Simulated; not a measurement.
# Cr2, PBE: a self-consistent calculation at fixed positions

Program: an electronic-structure code (development build), plane waves with its own PAW datasets. The cell is a known structure type with other elements put in, at an estimated volume. It was generated, and needn't be a real material.

## Input

Lengths are in Å, energies in eV and positions fractional. Keys for the starting density, mixing and convergence are left out.

```yaml
crystal:
  lattice:
    - [1.309381, 2.267914, 0.0]
    - [-1.309381, 2.267914, 0.0]
    - [0.0, 0.0, 4.106409]
  atoms:
    - { symbol: Cr, position: [0.33333, 0.33334, 0.25], spin: 2.67, spin_axis: [0.0, 0.0, 1.0] }
    - { symbol: Cr, position: [0.66666, 0.66667, 0.75], spin: 2.67, spin_axis: [0.91555, 0.0, -0.40221] }
kpoints:
  mp_grid: { grid: [8, 8, 5], shift: [0.0, 0.0, 0.5] }
magnetization:
  noncollinear: true
  spin_orbit: false
scf:
  occupations: { method: fermi_dirac }
hamiltonian:
  pseudopotentials: { kind: paw }
  xc: pbe
basis:
  ecutwfc: 420
```

## Result

The moments were held by a constraint that the input above leaves out: spin_locking {"lock_directions": true}.

- Free energy: -6754.5779 eV per cell, -3377.2890 eV per atom (its zero depends on the PAW datasets)
- Energy extrapolated to zero smearing: -6754.5030 eV per cell
- Valence electrons: 28
- k-points at the start of the run: 30
- Spin: spinor wavefunctions, with every site's spin moment under 0.01 μB

Electrons near each atom are the smooth valence density's integral over a sphere (radii in Å: Cr 1.40). The spheres may overlap, only waves up to 11 Å⁻¹ are summed, and the values aren't ionic charges.

| Atom | Electrons |
|---|---|
| Cr 1 | 13.83 |
| Cr 2 | 13.83 |

Long-wave Fourier components of the smooth valence density, as its integral over the cell times exp(-iG·r), in electrons:

| h k l | d, Å | Re | Im |
|---|---|---|---|
| 0 1 0 | 2.268 | -7.49 | 0.00 |
| 1 0 0 | 2.268 | -7.49 | 0.00 |
| 1 1 0 | 2.268 | -7.49 | 0.00 |
| 0 0 2 | 2.053 | -13.4 | 0.00 |
| 0 1 1 | 1.985 | -11.2 | 0.00 |
| 0 1 -1 | 1.985 | 11.2 | 0.00 |
| 1 0 1 | 1.985 | -11.2 | 0.00 |
| 1 0 -1 | 1.985 | 11.2 | 0.00 |
| 1 1 1 | 1.985 | 11.2 | 0.00 |
| 1 1 -1 | 1.985 | -11.2 | 0.00 |
| 0 1 2 | 1.522 | 4.59 | 0.00 |
| 0 1 -2 | 1.522 | 4.59 | 0.00 |
| 1 0 2 | 1.522 | 4.59 | 0.00 |
| 1 0 -2 | 1.522 | 4.59 | 0.00 |
